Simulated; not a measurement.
# Ti6C4Al2, PBE: a self-consistent calculation at fixed positions

Program: an electronic-structure code (development build), plane waves with its own PAW datasets. The cell is disordered. It was generated, and needn't be a real material.

## Input

Lengths are in Å, energies in eV and positions fractional. Keys for the starting density, mixing and convergence are left out.

```yaml
crystal:
  lattice:
    - [4.644162, -0.645381, 1.029783]
    - [0.344775, 5.681539, 0.287454]
    - [-0.517834, 1.179072, 6.057681]
  atoms:
    - { symbol: Ti, position: [0.463118, 0.932349, 0.238845] }
    - { symbol: Ti, position: [0.508298, 0.423619, 0.120467] }
    - { symbol: C, position: [0.247208, 0.593347, 0.858414] }
    - { symbol: C, position: [0.4845, 0.870056, 0.609121] }
    - { symbol: C, position: [0.521735, 0.791449, 0.894232] }
    - { symbol: C, position: [0.928303, 0.384714, 0.247745] }
    - { symbol: Ti, position: [0.66283, 0.186789, 0.795117] }
    - { symbol: Ti, position: [0.123006, 0.966541, 0.910562] }
    - { symbol: Ti, position: [0.92462, 0.72529, 0.370637] }
    - { symbol: Ti, position: [0.355457, 0.487992, 0.536487] }
    - { symbol: Al, position: [0.853742, 0.636053, 0.789213] }
    - { symbol: Al, position: [0.076202, 0.122612, 0.474166] }
kpoints:
  mp_grid: { grid: [4, 3, 3], shift: [0.5, 0.0, 0.0] }
magnetization:
  spin_polarized: false
scf:
  occupations: { method: fermi_dirac }
  lower_state_search: "off"
hamiltonian:
  pseudopotentials: { kind: paw }
  xc: pbe
basis:
  ecutwfc: 420
```

## Result

- Free energy: -17068.2480 eV per cell, -1422.3540 eV per atom (its zero depends on the PAW datasets)
- Energy extrapolated to zero smearing: -17068.0758 eV per cell
- Valence electrons: 94
- k-points at the start of the run: 18
- Spin: not polarised

Electrons near each atom are the smooth valence density's integral over a sphere (radii in Å: Ti 1.40, C 1.06, Al 1.40). The spheres may overlap, only waves up to 11 Å⁻¹ are summed, and the values aren't ionic charges.

| Atom | Electrons |
|---|---|
| Ti 1 | 11.11 |
| Ti 2 | 11.15 |
| C 3 | 3.75 |
| C 4 | 3.59 |
| C 5 | 3.96 |
| C 6 | 3.48 |
| Ti 7 | 11.08 |
| Ti 8 | 11.09 |
| Ti 9 | 11.13 |
| Ti 10 | 11.10 |
| Al 11 | 2.87 |
| Al 12 | 2.53 |

Long-wave Fourier components of the smooth valence density, as its integral over the cell times exp(-iG·r), in electrons:

| h k l | d, Å | Re | Im |
|---|---|---|---|
| 0 0 1 | 5.976 | 3.51 | -2.03 |
| 0 1 0 | 5.518 | 0.26 | 6.96 |
| 1 0 0 | 4.755 | -15.4 | -4.58 |
| 0 1 1 | 4.656 | 16.7 | -0.92 |
| 1 0 1 | 3.964 | -2.67 | 1.57 |
| 1 -1 0 | 3.777 | -1.93 | -6.02 |
| 0 1 -1 | 3.638 | 1.99 | -11.2 |
| 1 0 -1 | 3.517 | -4.91 | -0.40 |
| 1 1 0 | 3.449 | 9.45 | 8.23 |
| 1 1 1 | 3.356 | 6.60 | 4.57 |
| 1 -1 -1 | 3.298 | 4.74 | -5.00 |
| 1 -1 1 | 3.098 | -7.13 | -9.69 |
| 0 0 2 | 2.988 | -5.38 | 8.92 |
| 0 1 2 | 2.943 | -19.3 | 16.3 |

This state isn't known to be the ground state.
